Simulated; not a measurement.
# Cs2InNaF6, a composed functional: a self-consistent calculation at fixed positions

Program: an electronic-structure code (development build), plane waves with its own PAW datasets. The cell is strained, with displaced atoms. It was generated, and needn't be a real material.

## Input

Lengths are in Å, energies in eV and positions fractional. Keys for the starting density, mixing and convergence are left out.

```yaml
crystal:
  lattice:
    - [0.066505, 4.659198, 4.567631]
    - [4.527397, 0.11912, 4.515016]
    - [4.586874, 4.666061, 0.059643]
  atoms:
    - { symbol: Cs, position: [0.220018, 0.272365, 0.239351] }
    - { symbol: Cs, position: [0.732065, 0.77594, 0.71941] }
    - { symbol: In, position: [0.954067, 0.002111, 0.038434] }
    - { symbol: Na, position: [0.472944, 0.501535, 0.523437] }
    - { symbol: F, position: [0.74793, 0.225418, 0.234058] }
    - { symbol: F, position: [0.209781, 0.788199, 0.221437] }
    - { symbol: F, position: [0.238285, 0.802613, 0.776088] }
    - { symbol: F, position: [0.806491, 0.195128, 0.753129] }
    - { symbol: F, position: [0.25565, 0.223316, 0.764129] }
    - { symbol: F, position: [0.781459, 0.763616, 0.241805] }
kpoints:
  mp_grid: { grid: [4, 4, 4], shift: [0.0, 0.0, 0.0] }
magnetization:
  spin_polarized: false
scf:
  occupations: { method: tetrahedron }
  lower_state_search: "off"
hamiltonian:
  pseudopotentials: { kind: paw }
  xc: { exchange: r2scan, correlation: pbesol }
basis:
  ecutwfc: 500
```

## Result

- Free energy: -23382.5778 eV per cell, -2338.2578 eV per atom (its zero depends on the PAW datasets)
- Valence electrons: 82
- k-points at the start of the run: 36
- Spin: not polarised

Electrons near each atom are the smooth valence density's integral over a sphere (radii in Å: Cs 1.40, In 1.40, Na 1.40, F 0.96). The spheres may overlap, only waves up to 11 Å⁻¹ are summed, and the values aren't ionic charges.

| Atom | Electrons |
|---|---|
| Cs 1 | 6.70 |
| Cs 2 | 6.70 |
| In 3 | 12.09 |
| Na 4 | 8.20 |
| F 5 | 6.81 |
| F 6 | 6.77 |
| F 7 | 6.75 |
| F 8 | 6.76 |
| F 9 | 6.73 |
| F 10 | 6.83 |

Long-wave Fourier components of the smooth valence density, as its integral over the cell times exp(-iG·r), in electrons:

| h k l | d, Å | Re | Im |
|---|---|---|---|
| 1 1 1 | 5.342 | 10.4 | -0.19 |
| 0 0 1 | 5.250 | 5.48 | -1.21 |
| 1 0 0 | 5.240 | 8.03 | 1.18 |
| 0 1 0 | 5.160 | 11.2 | -0.10 |
| 1 0 1 | 4.601 | 20.7 | -4.32 |
| 0 1 1 | 4.523 | 19.7 | 0.05 |
| 1 1 0 | 4.511 | 19.0 | 4.25 |
| 1 1 2 | 3.271 | 11.4 | -2.79 |
| 2 1 1 | 3.261 | 10.4 | 7.39 |
| 1 2 1 | 3.195 | 12.1 | 3.73 |
| 1 0 -1 | 3.192 | 8.46 | 5.04 |
| 0 1 -1 | 3.182 | 10.3 | -0.14 |
| 1 -1 0 | 3.182 | 11.5 | 3.25 |
| 2 1 2 | 2.806 | 1.34 | -0.96 |

This state isn't known to be the ground state.
